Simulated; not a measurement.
# Sc2Bi2Sb2, PBE: a self-consistent calculation at fixed positions

Program: an electronic-structure code (development build), plane waves with its own PAW datasets. The cell is a known structure type with other elements put in, then strained and with its atoms displaced. It was generated, and needn't be a real material.

## Input

Lengths are in Å, energies in eV and positions fractional. Keys for the starting density, mixing and convergence are left out.

```yaml
crystal:
  lattice:
    - [4.010963, 0.028769, -0.014843]
    - [0.028769, 4.160661, -0.040911]
    - [-0.03293, -0.090766, 8.90446]
  atoms:
    - { symbol: Sc, position: [0.290799, 0.271498, 0.249799] }
    - { symbol: Sc, position: [0.733696, 0.752909, 0.751964] }
    - { symbol: Bi, position: [0.785305, 0.291099, 0.013751] }
    - { symbol: Bi, position: [0.238688, 0.764476, 0.995741] }
    - { symbol: Sb, position: [0.265198, 0.194581, 0.624774] }
    - { symbol: Sb, position: [0.773328, 0.791479, 0.371978] }
kpoints:
  mp_grid: { grid: [5, 4, 2], shift: [0.5, 0.0, 0.0] }
magnetization:
  spin_polarized: false
scf:
  occupations: { method: fermi_dirac, width: 0.0207 }
  lower_state_search: "off"
hamiltonian:
  pseudopotentials: { kind: paw }
  xc: pbe
basis:
  ecutwfc: 420
```

## Result

- Free energy: -42034.5719 eV per cell, -7005.7620 eV per atom (its zero depends on the PAW datasets)
- Energy extrapolated to zero smearing: -42034.5677 eV per cell
- Valence electrons: 82
- k-points at the start of the run: 22
- Spin: not polarised

Electrons near each atom are the smooth valence density's integral over a sphere (radii in Å: Sc 1.40, Bi 1.40, Sb 1.40). The spheres may overlap, only waves up to 11 Å⁻¹ are summed, and the values aren't ionic charges.

| Atom | Electrons |
|---|---|
| Sc 1 | 9.58 |
| Sc 2 | 9.55 |
| Bi 3 | 13.19 |
| Bi 4 | 13.19 |
| Sb 5 | 13.07 |
| Sb 6 | 13.06 |

Long-wave Fourier components of the smooth valence density, as its integral over the cell times exp(-iG·r), in electrons:

| h k l | d, Å | Re | Im |
|---|---|---|---|
| 0 0 1 | 8.903 | 7.99 | -1.02 |
| 0 0 2 | 4.452 | 4.68 | -1.12 |
| 0 1 0 | 4.160 | 4.03 | 0.64 |
| 1 0 0 | 4.011 | 0.72 | -0.10 |
| 0 1 -1 | 3.798 | -4.32 | -1.63 |
| 0 1 1 | 3.740 | -7.63 | 2.31 |
| 1 0 -1 | 3.667 | 1.13 | 0.87 |
| 1 0 1 | 3.647 | 3.65 | -0.80 |
| 0 1 -2 | 3.070 | 18.5 | 0.31 |
| 0 1 2 | 3.010 | -19.6 | -0.45 |
| 1 0 -2 | 2.990 | 20.5 | -2.67 |
| 1 0 2 | 2.969 | -11.5 | 1.07 |
| 0 0 3 | 2.968 | 27.7 | -0.97 |
| 1 1 0 | 2.908 | -13.5 | -0.61 |

This state isn't known to be the ground state.
